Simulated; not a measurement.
# SOsO4, r2SCAN: a self-consistent calculation at fixed positions

Program: an electronic-structure code (development build), plane waves with its own PAW datasets. The cell is disordered. It was generated, and needn't be a real material.

## Input

Lengths are in Å, energies in eV and positions fractional. Keys for the starting density, mixing and convergence are left out.

```yaml
crystal:
  lattice:
    - [4.38851, 0.280675, 1.117949]
    - [-0.676644, 4.389811, -0.360841]
    - [0.38033, -0.430003, 4.313216]
  atoms:
    - { symbol: S, position: [0.840484, 0.4069, 0.034417] }
    - { symbol: Os, position: [0.717866, 0.825165, 0.655504] }
    - { symbol: O, position: [0.174478, 0.367276, 0.333977] }
    - { symbol: O, position: [0.372841, 0.302516, 0.805647] }
    - { symbol: O, position: [0.375741, 0.791578, 0.264434] }
    - { symbol: O, position: [0.09841, 0.905672, 0.020657] }
kpoints:
  mp_grid: { grid: [4, 4, 5], shift: [0.5, 0.5, 0.0] }
magnetization:
  spin_polarized: false
scf:
  occupations: { method: fermi_dirac }
  lower_state_search: "off"
hamiltonian:
  pseudopotentials: { kind: paw }
  xc: r2scan
basis:
  ecutwfc: 500
```

## Result

- Free energy: -14555.0024 eV per cell, -2425.8337 eV per atom (its zero depends on the PAW datasets)
- Energy extrapolated to zero smearing: -14554.8907 eV per cell
- Valence electrons: 46
- k-points at the start of the run: 40
- Spin: not polarised

Electrons near each atom are the smooth valence density's integral over a sphere (radii in Å: S 1.32, Os 1.40, O 0.95). The spheres may overlap, only waves up to 11 Å⁻¹ are summed, and the values aren't ionic charges.

| Atom | Electrons |
|---|---|
| S 1 | 4.73 |
| Os 2 | 13.89 |
| O 3 | 5.19 |
| O 4 | 5.25 |
| O 5 | 5.24 |
| O 6 | 5.26 |

Long-wave Fourier components of the smooth valence density, as its integral over the cell times exp(-iG·r), in electrons:

| h k l | d, Å | Re | Im |
|---|---|---|---|
| 0 1 0 | 4.369 | 2.65 | 7.53 |
| 1 0 0 | 4.290 | -1.06 | -0.18 |
| 0 0 1 | 4.061 | 0.85 | 3.41 |
| 1 0 1 | 3.549 | -7.18 | -8.68 |
| 0 1 -1 | 3.257 | 1.59 | -7.55 |
| 1 -1 0 | 3.137 | 8.24 | 5.01 |
| 1 -1 1 | 3.044 | -1.67 | 1.23 |
| 1 1 0 | 2.991 | -8.16 | 1.09 |
| 0 1 1 | 2.755 | -0.61 | 0.06 |
| 1 0 -1 | 2.577 | 12.4 | -0.67 |
| 1 1 1 | 2.535 | 1.27 | -8.44 |
| 1 1 -1 | 2.299 | 14.8 | 4.55 |
| 2 0 1 | 2.199 | 4.38 | -1.77 |
| 0 2 0 | 2.185 | -7.51 | 15.6 |

This state isn't known to be the ground state.
